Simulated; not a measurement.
# Fe2Nb2H8, r2SCAN: a self-consistent calculation at fixed positions

Program: an electronic-structure code (development build), plane waves with its own PAW datasets. The cell is a known structure type with other elements put in, at an estimated volume. It was generated, and needn't be a real material.

## Input

Lengths are in Å, energies in eV and positions fractional. Keys for the starting density, mixing and convergence are left out.

```yaml
crystal:
  lattice:
    - [0.0, 3.61812, 0.0]
    - [5.904511, -1.80906, 0.0]
    - [1.905745, 0.0, -6.007663]
  atoms:
    - { symbol: Fe, position: [0.1947, 0.3894, 0.2012] }
    - { symbol: Fe, position: [0.8053, 0.6106, 0.7988] }
    - { symbol: Nb, position: [0.1023, 0.2046, 0.7709] }
    - { symbol: Nb, position: [0.8977, 0.7954, 0.2291] }
    - { symbol: H, position: [0.262, 0.524, 0.854] }
    - { symbol: H, position: [0.738, 0.476, 0.146] }
    - { symbol: H, position: [0.362, 0.724, 0.201] }
    - { symbol: H, position: [0.638, 0.276, 0.799] }
    - { symbol: H, position: [0.058, 0.116, 0.131] }
    - { symbol: H, position: [0.942, 0.884, 0.869] }
    - { symbol: H, position: [0.135, 0.27, 0.489] }
    - { symbol: H, position: [0.865, 0.73, 0.511] }
kpoints:
  mp_grid: { grid: [5, 3, 3], shift: [0.5, 0.0, 0.0] }
magnetization:
  spin_polarized: false
scf:
  occupations: { method: fermi_dirac }
  lower_state_search: "off"
hamiltonian:
  pseudopotentials: { kind: paw }
  xc: r2scan
basis:
  ecutwfc: 500
```

## Result

- Free energy: -18219.6616 eV per cell, -1518.3051 eV per atom (its zero depends on the PAW datasets)
- Energy extrapolated to zero smearing: -18219.4905 eV per cell
- Valence electrons: 66
- k-points at the start of the run: 23
- Spin: not polarised

Electrons near each atom are the smooth valence density's integral over a sphere (radii in Å: Fe 1.40, Nb 1.40, H 0.66). The spheres may overlap, only waves up to 11 Å⁻¹ are summed, and the values aren't ionic charges.

| Atom | Electrons |
|---|---|
| Fe 1 | 15.45 |
| Fe 2 | 15.45 |
| Nb 3 | 11.25 |
| Nb 4 | 11.25 |
| H 5 | 0.66 |
| H 6 | 0.66 |
| H 7 | 0.73 |
| H 8 | 0.73 |
| H 9 | 0.73 |
| H 10 | 0.73 |
| H 11 | 0.76 |
| H 12 | 0.76 |

Long-wave Fourier components of the smooth valence density, as its integral over the cell times exp(-iG·r), in electrons:

| h k l | d, Å | Re | Im |
|---|---|---|---|
| 0 0 1 | 6.008 | 12.6 | 0.00 |
| 0 1 0 | 5.628 | -17.1 | 0.00 |
| 0 1 1 | 4.915 | -3.57 | 0.00 |
| 0 1 -1 | 3.600 | -5.35 | 0.00 |
| 1 0 0 | 3.445 | 22.0 | 0.00 |
| 1 -1 0 | 3.445 | 21.9 | 0.00 |
| 1 0 1 | 3.115 | -9.52 | 0.00 |
| 1 -1 -1 | 3.115 | -9.52 | 0.00 |
| 0 1 2 | 3.062 | 6.10 | 0.00 |
| 0 0 2 | 3.004 | -31.6 | 0.00 |
| 0 2 1 | 2.909 | 28.3 | 0.00 |
| 1 0 -1 | 2.876 | 16.0 | 0.00 |
| 1 -1 1 | 2.876 | 16.0 | 0.00 |
| 0 2 0 | 2.814 | -7.59 | 0.00 |

This state isn't known to be the ground state.
